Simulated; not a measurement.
# Ba2CoO6W, PBE: a self-consistent calculation at fixed positions

Program: an electronic-structure code (development build), plane waves with its own PAW datasets. The cell is strained, with displaced atoms. It was generated, and needn't be a real material.

## Input

Lengths are in Å, energies in eV and positions fractional. Keys for the starting density, mixing and convergence are left out.

```yaml
crystal:
  lattice:
    - [-0.169905, 4.137791, 4.171044]
    - [4.156766, -0.059538, 4.060677]
    - [4.152791, 4.023448, -0.055563]
  atoms:
    - { symbol: Ba, position: [0.248135, 0.251387, 0.247542] }
    - { symbol: Ba, position: [0.760622, 0.722913, 0.76483] }
    - { symbol: Co, position: [0.998405, 0.00917, 0.996582] }
    - { symbol: O, position: [0.745558, 0.252337, 0.261324] }
    - { symbol: O, position: [0.257773, 0.729259, 0.268957] }
    - { symbol: O, position: [0.258446, 0.740185, 0.738567] }
    - { symbol: O, position: [0.74503, 0.259632, 0.733389] }
    - { symbol: O, position: [0.263082, 0.255774, 0.745938] }
    - { symbol: O, position: [0.721572, 0.730172, 0.289563] }
    - { symbol: W, position: [0.488091, 0.492033, 0.5137] }
kpoints:
  mp_grid: { grid: [4, 4, 4], shift: [0.0, 0.5, 0.5] }
magnetization:
  spin_polarized: false
scf:
  occupations: { method: fermi_dirac }
  lower_state_search: "off"
hamiltonian:
  pseudopotentials: { kind: paw }
  xc: pbe
basis:
  ecutwfc: 420
```

## Result

- Free energy: -30821.3596 eV per cell, -3082.1360 eV per atom (its zero depends on the PAW datasets)
- Energy extrapolated to zero smearing: -30821.2814 eV per cell
- Valence electrons: 87
- k-points at the start of the run: 32
- Spin: not polarised

Electrons near each atom are the smooth valence density's integral over a sphere (radii in Å: Ba 1.40, Co 1.39, O 0.95, W 1.40). The spheres may overlap, only waves up to 11 Å⁻¹ are summed, and the values aren't ionic charges.

| Atom | Electrons |
|---|---|
| Ba 1 | 7.36 |
| Ba 2 | 7.37 |
| Co 3 | 16.26 |
| O 4 | 5.62 |
| O 5 | 5.67 |
| O 6 | 5.64 |
| O 7 | 5.67 |
| O 8 | 5.70 |
| O 9 | 5.66 |
| W 10 | 13.07 |

Long-wave Fourier components of the smooth valence density, as its integral over the cell times exp(-iG·r), in electrons:

| h k l | d, Å | Re | Im |
|---|---|---|---|
| 1 0 0 | 4.958 | 2.62 | -0.65 |
| 0 1 0 | 4.788 | 1.02 | -1.52 |
| 0 0 1 | 4.780 | 1.71 | 1.30 |
| 1 1 1 | 4.699 | 2.31 | -0.76 |
| 0 1 1 | 4.234 | 23.2 | -2.01 |
| 1 1 0 | 4.141 | 23.4 | -0.65 |
| 1 0 1 | 4.107 | 23.3 | 0.44 |
| 1 0 -1 | 3.020 | 17.9 | -0.21 |
| 1 -1 0 | 3.011 | 17.5 | 1.06 |
| 2 1 1 | 2.934 | 17.1 | 0.14 |
| 1 2 1 | 2.904 | 16.8 | 0.13 |
| 0 1 -1 | 2.899 | 17.0 | -0.80 |
| 1 1 2 | 2.889 | 16.7 | -1.89 |
| 1 -1 -1 | 2.603 | 4.76 | -0.33 |

This state isn't known to be the ground state.
